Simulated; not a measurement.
# KRhCoIn9, a composed functional: a self-consistent calculation at fixed positions

Program: an electronic-structure code (development build), plane waves with its own PAW datasets. The cell is a crystal's, with a point defect. It was generated, and needn't be a real material.

## Input

Lengths are in Å, energies in eV and positions fractional. Keys for the starting density, mixing and convergence are left out.

```yaml
crystal:
  lattice:
    - [4.547769, 7.897003, -0.008326]
    - [-4.561798, 7.905102, -0.014093]
    - [0.002779, -0.006237, 4.396792]
  atoms:
    - { symbol: K, position: [0.039788, 0.948166, 0.025085] }
    - { symbol: Rh, position: [0.376291, 0.330831, 0.953415] }
    - { symbol: Co, position: [0.654475, 0.660351, 0.980225] }
    - { symbol: In, position: [0.199373, 0.200911, 0.474883] }
    - { symbol: In, position: [0.789305, 0.411531, 0.458061] }
    - { symbol: In, position: [0.552971, 0.237342, 0.535895] }
    - { symbol: In, position: [0.771104, 0.796073, 0.472861] }
    - { symbol: In, position: [0.222407, 0.578754, 0.443165] }
    - { symbol: In, position: [0.427061, 0.806315, 0.449413] }
    - { symbol: In, position: [0.001591, 0.474467, 0.026649] }
    - { symbol: In, position: [0.499633, 0.504379, 0.033764] }
    - { symbol: In, position: [0.515991, 0.000848, 0.0183] }
kpoints:
  mp_grid: { grid: [3, 3, 4], shift: [0.5, 0.0, 0.5] }
magnetization:
  spin_polarized: false
scf:
  occupations: { method: fermi_dirac }
  lower_state_search: "off"
hamiltonian:
  pseudopotentials: { kind: paw }
  xc: { exchange: r2scan, correlation: pbe }
basis:
  ecutwfc: 500
```

## Result

- Free energy: -63591.5841 eV per cell, -5299.2987 eV per atom (its zero depends on the PAW datasets)
- Energy extrapolated to zero smearing: -63591.5392 eV per cell
- Valence electrons: 160
- k-points at the start of the run: 18
- Spin: not polarised

Electrons near each atom are the smooth valence density's integral over a sphere (radii in Å: K 1.40, Rh 1.40, Co 1.39, In 1.40). The spheres may overlap, only waves up to 11 Å⁻¹ are summed, and the values aren't ionic charges.

| Atom | Electrons |
|---|---|
| K 1 | 7.82 |
| Rh 2 | 16.58 |
| Co 3 | 16.55 |
| In 4 | 11.34 |
| In 5 | 11.37 |
| In 6 | 11.63 |
| In 7 | 11.36 |
| In 8 | 11.39 |
| In 9 | 11.40 |
| In 10 | 11.38 |
| In 11 | 11.70 |
| In 12 | 11.49 |

Long-wave Fourier components of the smooth valence density, as its integral over the cell times exp(-iG·r), in electrons:

| h k l | d, Å | Re | Im |
|---|---|---|---|
| 1 1 0 | 7.901 | -23.1 | -2.27 |
| 0 1 0 | 7.898 | -29.0 | -0.41 |
| 1 0 0 | 7.886 | -36.1 | 0.29 |
| 1 2 0 | 4.563 | 14.0 | 0.14 |
| 2 1 0 | 4.556 | 18.6 | -11.8 |
| 1 -1 0 | 4.555 | 19.1 | -3.81 |
| 0 0 1 | 4.397 | 6.15 | -10.1 |
| 2 2 0 | 3.950 | -10.9 | 9.57 |
| 0 2 0 | 3.949 | -3.25 | 9.04 |
| 2 0 0 | 3.943 | 7.61 | -5.41 |
| 1 1 -1 | 3.847 | 1.42 | 1.66 |
| 0 1 -1 | 3.846 | -17.6 | 1.25 |
| 1 0 -1 | 3.841 | -9.83 | 7.06 |
| 1 0 1 | 3.840 | -13.0 | -1.54 |

This state isn't known to be the ground state.
